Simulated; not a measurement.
# Zn3Ag3F9, a composed functional: a self-consistent calculation at fixed positions

Program: an electronic-structure code (development build), plane waves with its own PAW datasets. The cell is a slab in vacuum. It was generated, and needn't be a real material.

## Input

Lengths are in Å, energies in eV and positions fractional. Keys for the starting density, mixing and convergence are left out.

```yaml
crystal:
  lattice:
    - [3.891669, 0.0, 0.0]
    - [0.2332, 3.779445, 0.0]
    - [0.0, 0.0, 26.44679782]
  atoms:
    - { symbol: Zn, position: [0.537316, 0.487404, 0.32259636] }
    - { symbol: Zn, position: [0.458396, 0.540645, 0.46343026] }
    - { symbol: Zn, position: [0.438775, 0.5554, 0.61425679] }
    - { symbol: Ag, position: [0.022209, 0.032385, 0.40516391] }
    - { symbol: Ag, position: [0.956069, 0.995359, 0.5426013] }
    - { symbol: Ag, position: [0.00536, 0.021027, 0.67647145] }
    - { symbol: F, position: [0.019564, 0.50439, 0.32559054] }
    - { symbol: F, position: [0.997022, 0.474658, 0.46133781] }
    - { symbol: F, position: [0.991122, 0.524619, 0.60317685] }
    - { symbol: F, position: [0.460978, 0.027748, 0.32139997] }
    - { symbol: F, position: [0.570239, 0.996655, 0.46765979] }
    - { symbol: F, position: [0.475883, 0.027717, 0.60895482] }
    - { symbol: F, position: [0.498299, 0.50531, 0.39621256] }
    - { symbol: F, position: [0.455515, 0.451141, 0.5315589] }
    - { symbol: F, position: [0.410649, 0.517363, 0.67860003] }
kpoints:
  mp_grid: { grid: [5, 5, 1], shift: [0.0, 0.5, 0.0] }
magnetization:
  spin_polarized: false
scf:
  occupations: { method: fermi_dirac }
  lower_state_search: "off"
hamiltonian:
  pseudopotentials: { kind: paw }
  xc: { exchange: r2scan, correlation: pbe }
efield:
  axis: 3
  dipole_correction: true
basis:
  ecutwfc: 500
```

## Result

- Free energy: -40074.1891 eV per cell, -2671.6126 eV per atom (its zero depends on the PAW datasets)
- Energy extrapolated to zero smearing: -40074.1683 eV per cell
- Valence electrons: 156
- k-points at the start of the run: 13
- Spin: not polarised

Electrons near each atom are the smooth valence density's integral over a sphere (radii in Å: Zn 1.40, Ag 1.40, F 0.96). The spheres may overlap, only waves up to 11 Å⁻¹ are summed, and the values aren't ionic charges.

| Atom | Electrons |
|---|---|
| Zn 1 | 12.09 |
| Zn 2 | 13.01 |
| Zn 3 | 13.03 |
| Ag 4 | 17.83 |
| Ag 5 | 17.79 |
| Ag 6 | 17.75 |
| F 7 | 6.78 |
| F 8 | 6.83 |
| F 9 | 6.83 |
| F 10 | 6.81 |
| F 11 | 6.83 |
| F 12 | 6.83 |
| F 13 | 6.84 |
| F 14 | 6.79 |
| F 15 | 6.82 |

Long-wave Fourier components of the smooth valence density, as its integral over the cell times exp(-iG·r), in electrons:

| h k l | d, Å | Re | Im |
|---|---|---|---|
| 0 0 1 | 26.447 | -114 | 2.15 |
| 0 0 2 | 13.223 | 27.9 | -1.97 |
| 0 0 3 | 8.816 | 29.6 | -0.94 |
| 0 0 4 | 6.612 | -25.3 | 5.03 |
| 0 0 5 | 5.289 | -7.37 | -8.05 |
| 0 0 6 | 4.408 | 16.9 | 8.24 |
| 1 0 0 | 3.884 | 0.07 | -7.49 |
| 1 0 1 | 3.843 | 3.32 | 14.4 |
| 1 0 -1 | 3.843 | -4.89 | -6.37 |
| 0 1 0 | 3.779 | -1.80 | -2.41 |
| 0 0 7 | 3.778 | 6.68 | -4.75 |
| 0 1 1 | 3.741 | -2.66 | 11.7 |
| 0 1 -1 | 3.741 | 3.90 | -9.53 |
| 1 0 2 | 3.727 | -1.60 | -3.19 |

This state isn't known to be the ground state.
